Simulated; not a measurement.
# FeF6Rb2La, a composed functional: a self-consistent calculation at fixed positions

Program: an electronic-structure code (development build), plane waves with its own PAW datasets. The cell is a known structure type with other elements put in, at an estimated volume. It was generated, and needn't be a real material.

## Input

Lengths are in Å, energies in eV and positions fractional. Keys for the starting density, mixing and convergence are left out.

```yaml
crystal:
  lattice:
    - [0.0, 4.294318, 4.294318]
    - [4.294318, 0.0, 4.294318]
    - [4.294318, 4.294318, 0.0]
  atoms:
    - { symbol: Fe, position: [0.0, 0.0, 0.0] }
    - { symbol: F, position: [0.7716, 0.2284, 0.2284] }
    - { symbol: F, position: [0.2284, 0.7716, 0.2284] }
    - { symbol: F, position: [0.2284, 0.7716, 0.7716] }
    - { symbol: F, position: [0.7716, 0.2284, 0.7716] }
    - { symbol: F, position: [0.2284, 0.2284, 0.7716] }
    - { symbol: F, position: [0.7716, 0.7716, 0.2284] }
    - { symbol: Rb, position: [0.25, 0.25, 0.25] }
    - { symbol: Rb, position: [0.75, 0.75, 0.75] }
    - { symbol: La, position: [0.5, 0.5, 0.5] }
kpoints:
  mp_grid: { grid: [2, 2, 2], shift: [0, 0, 0] }
magnetization:
  spin_polarized: false
scf:
  occupations: { method: gaussian, width: 0.0421 }
hamiltonian:
  pseudopotentials: { kind: paw }
  xc:
    exchange: pbe
    correlation: pbe
    exx: { coeff: 0.326, omega: 0.28 }
basis:
  ecutwfc: 420
```

## Result

The hybrid ran on the mesh above. Its free energy and density were then corrected to a 4×4×4 mesh, by adding the change that a PBE run showed between the two meshes.

- Free energy: -22133.1921 eV per cell, -2213.3192 eV per atom (its zero depends on the PAW datasets)
- Valence electrons: 87
- k-points at the start of the run: 3
- Spin: not polarised

Electrons near each atom are the smooth valence density's integral over a sphere (radii in Å: Fe 1.40, F 0.96, Rb 1.40, La 1.40). The spheres may overlap, only waves up to 11 Å⁻¹ are summed, and the values aren't ionic charges.

| Atom | Electrons |
|---|---|
| Fe 1 | 16.23 |
| F 2 | 6.80 |
| F 3 | 6.80 |
| F 4 | 6.80 |
| F 5 | 6.80 |
| F 6 | 6.80 |
| F 7 | 6.80 |
| Rb 8 | 7.49 |
| Rb 9 | 7.49 |
| La 10 | 8.32 |

Long-wave Fourier components of the smooth valence density, as its integral over the cell times exp(-iG·r), in electrons:

| h k l | d, Å | Re | Im |
|---|---|---|---|
| 0 0 1 | 4.959 | 11.9 | 0.00 |
| 0 1 0 | 4.959 | 11.9 | 0.00 |
| 1 0 0 | 4.959 | 11.9 | 0.00 |
| 1 1 1 | 4.959 | 11.9 | 0.00 |
| 0 1 1 | 4.294 | 20.9 | 0.00 |
| 1 0 1 | 4.294 | 20.9 | 0.00 |
| 1 1 0 | 4.294 | 20.9 | 0.00 |
| 0 1 -1 | 3.037 | 13.7 | 0.00 |
| 1 0 -1 | 3.037 | 13.7 | 0.00 |
| 1 1 2 | 3.037 | 13.7 | 0.00 |
| 1 2 1 | 3.037 | 13.7 | 0.00 |
| 1 -1 0 | 3.037 | 13.7 | 0.00 |
| 2 1 1 | 3.037 | 13.7 | 0.00 |
| 0 1 2 | 2.590 | 6.09 | 0.00 |

This state isn't known to be the ground state.
